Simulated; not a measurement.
# Sn4Pr2Ni4, r2SCAN: a self-consistent calculation at fixed positions

Program: an electronic-structure code (development build), plane waves with its own PAW datasets. The cell matches entry 1539406 of the Crystallography Open Database, at 1.004 times its volume per atom.

## Input

Lengths are in Å, energies in eV and positions fractional. Keys for the starting density, mixing and convergence are left out.

```yaml
crystal:
  lattice:
    - [0.0, 4.4354382, 0.0]
    - [2.2177191, -2.2177191, 5.07236272]
    - [-4.4354382, 0.0, 10.14472544]
  atoms:
    - { symbol: Sn, position: [0.1875, 0.375, 0.1875] }
    - { symbol: Sn, position: [0.6875, 0.375, 0.6875] }
    - { symbol: Sn, position: [0.3125, 0.625, 0.3125] }
    - { symbol: Sn, position: [0.8125, 0.625, 0.8125] }
    - { symbol: Pr, position: [0.0, 0.0, 0.0] }
    - { symbol: Pr, position: [0.5, 0.0, 0.5] }
    - { symbol: Ni, position: [0.125, 0.25, 0.625] }
    - { symbol: Ni, position: [0.625, 0.25, 0.125] }
    - { symbol: Ni, position: [0.375, 0.75, 0.875] }
    - { symbol: Ni, position: [0.875, 0.75, 0.375] }
kpoints:
  mp_grid: { grid: [5, 5, 3], shift: [0.0, 0.0, 0.5] }
magnetization:
  spin_polarized: true
scf:
  occupations: { method: fermi_dirac }
hamiltonian:
  pseudopotentials: { kind: paw }
  xc: r2scan
basis:
  ecutwfc: 500
```

## Result

- Free energy: -61437.3510 eV per cell, -6143.7351 eV per atom (its zero depends on the PAW datasets)
- Energy extrapolated to zero smearing: -61437.1995 eV per cell
- Valence electrons: 154
- k-points at the start of the run: 24
- Spin: collinear
- Total spin moment of the cell: about 4.5 μB

Electrons near each atom are the smooth valence density's integral over a sphere (radii in Å: Sn 1.40, Pr 1.40, Ni 1.38). The spheres may overlap, only waves up to 11 Å⁻¹ are summed, and the values aren't ionic charges. The spin moments are the program's own, from other spheres that don't overlap.

| Atom | Electrons | Spin moment, μB |
|---|---|---|
| Sn 1 | 12.59 | -0.01 |
| Sn 2 | 12.59 | -0.01 |
| Sn 3 | 12.59 | -0.01 |
| Sn 4 | 12.59 | -0.01 |
| Pr 5 | 10.38 | 2.24 |
| Pr 6 | 10.38 | 2.24 |
| Ni 7 | 17.69 | -0.03 |
| Ni 8 | 17.69 | -0.03 |
| Ni 9 | 17.69 | -0.03 |
| Ni 10 | 17.69 | -0.03 |

Long-wave Fourier components of the smooth valence density, as its integral over the cell times exp(-iG·r), in electrons:

| h k l | d, Å | Re | Im |
|---|---|---|---|
| 0 1 2 | 5.072 | -46.3 | 0.00 |
| 0 0 2 | 4.064 | -13.0 | 0.00 |
| 0 1 0 | 4.064 | -13.0 | 0.00 |
| 1 0 1 | 4.064 | -13.0 | 0.00 |
| 1 -1 -1 | 4.064 | -13.0 | 0.00 |
| 1 0 -1 | 3.136 | -10.1 | 0.00 |
| 1 -1 1 | 3.136 | -10.1 | 0.00 |
| 0 1 4 | 2.689 | 30.3 | 0.00 |
| 0 2 2 | 2.689 | 30.3 | 0.00 |
| 1 1 3 | 2.689 | 30.3 | 0.00 |
| 1 -2 -3 | 2.689 | 30.3 | 0.00 |
| 1 0 3 | 2.668 | 60.7 | 0.00 |
| 1 1 1 | 2.668 | 60.7 | 0.00 |
| 1 -2 -1 | 2.668 | 60.7 | 0.00 |

This state isn't known to be the ground state. An open f shell has many self-consistent states, and a run often ends in a higher one.
